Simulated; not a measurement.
# V2Cl6, revPBE with spin-orbit coupling: a self-consistent calculation at fixed positions

Program: an electronic-structure code (development build), plane waves with its own PAW datasets. The cell matches entry 1536707 of the Crystallography Open Database, at 1.025 times its volume per atom.

## Input

Lengths are in Å, energies in eV and positions fractional. Keys for the starting density, mixing and convergence are left out.

```yaml
crystal:
  lattice:
    - [3.031012, 5.249862, 0.0]
    - [-3.031012, 5.249862, 0.0]
    - [-3.031012, 1.749951, 5.828094]
  atoms:
    - { symbol: V, position: [0.3333, 0.3334, 0.9999] }
    - { symbol: V, position: [0.6667, 0.6666, 0.0001] }
    - { symbol: Cl, position: [0.078, 0.1773, 0.234] }
    - { symbol: Cl, position: [0.7447, 0.844, 0.234] }
    - { symbol: Cl, position: [0.4113, 0.5107, 0.234] }
    - { symbol: Cl, position: [0.922, 0.8227, 0.766] }
    - { symbol: Cl, position: [0.2553, 0.156, 0.766] }
    - { symbol: Cl, position: [0.5887, 0.4893, 0.766] }
kpoints:
  mp_grid: { grid: [4, 4, 3], shift: [0.0, 0.5, 0.5] }
magnetization:
  noncollinear: true
  spin_orbit: true
scf:
  occupations: { method: fermi_dirac }
hamiltonian:
  pseudopotentials: { kind: paw_fr }
  xc: revpbe
basis:
  ecutwfc: 420
```

## Result

- Free energy: -12332.9579 eV per cell, -1541.6197 eV per atom (its zero depends on the PAW datasets)
- Energy extrapolated to zero smearing: -12332.7378 eV per cell
- Valence electrons: 68
- k-points at the start of the run: 24
- Spin: spinor wavefunctions, with every site's spin moment under 0.01 μB

Electrons near each atom are the smooth valence density's integral over a sphere (radii in Å: V 1.40, Cl 1.28). The spheres may overlap, only waves up to 11 Å⁻¹ are summed, and the values aren't ionic charges.

| Atom | Electrons |
|---|---|
| V 1 | 11.97 |
| V 2 | 11.97 |
| Cl 3 | 6.22 |
| Cl 4 | 6.22 |
| Cl 5 | 6.22 |
| Cl 6 | 6.22 |
| Cl 7 | 6.22 |
| Cl 8 | 6.22 |

Long-wave Fourier components of the smooth valence density, as its integral over the cell times exp(-iG·r), in electrons:

| h k l | d, Å | Re | Im |
|---|---|---|---|
| 0 0 1 | 5.828 | 25.8 | 0.00 |
| 1 1 0 | 5.028 | -10.6 | 0.00 |
| 0 1 1 | 5.028 | -10.6 | 0.00 |
| 1 0 0 | 5.028 | -10.6 | 0.00 |
| 0 1 0 | 4.501 | -10.2 | 0.00 |
| 1 1 1 | 4.501 | -10.2 | 0.00 |
| 1 0 -1 | 4.501 | -10.2 | 0.00 |
| 1 1 -1 | 3.359 | -8.75 | 0.00 |
| 0 1 2 | 3.359 | -8.75 | 0.00 |
| 1 0 1 | 3.359 | -8.75 | 0.00 |
| 1 2 1 | 3.031 | 5.98 | 0.00 |
| 2 1 0 | 3.031 | 5.98 | 0.00 |
| 1 -1 -1 | 3.031 | 5.98 | 0.00 |
| 0 0 2 | 2.914 | -3.44 | 0.00 |

A later search on this cell and these settings reached a state 173 meV per atom lower, so the state above isn't the ground state.
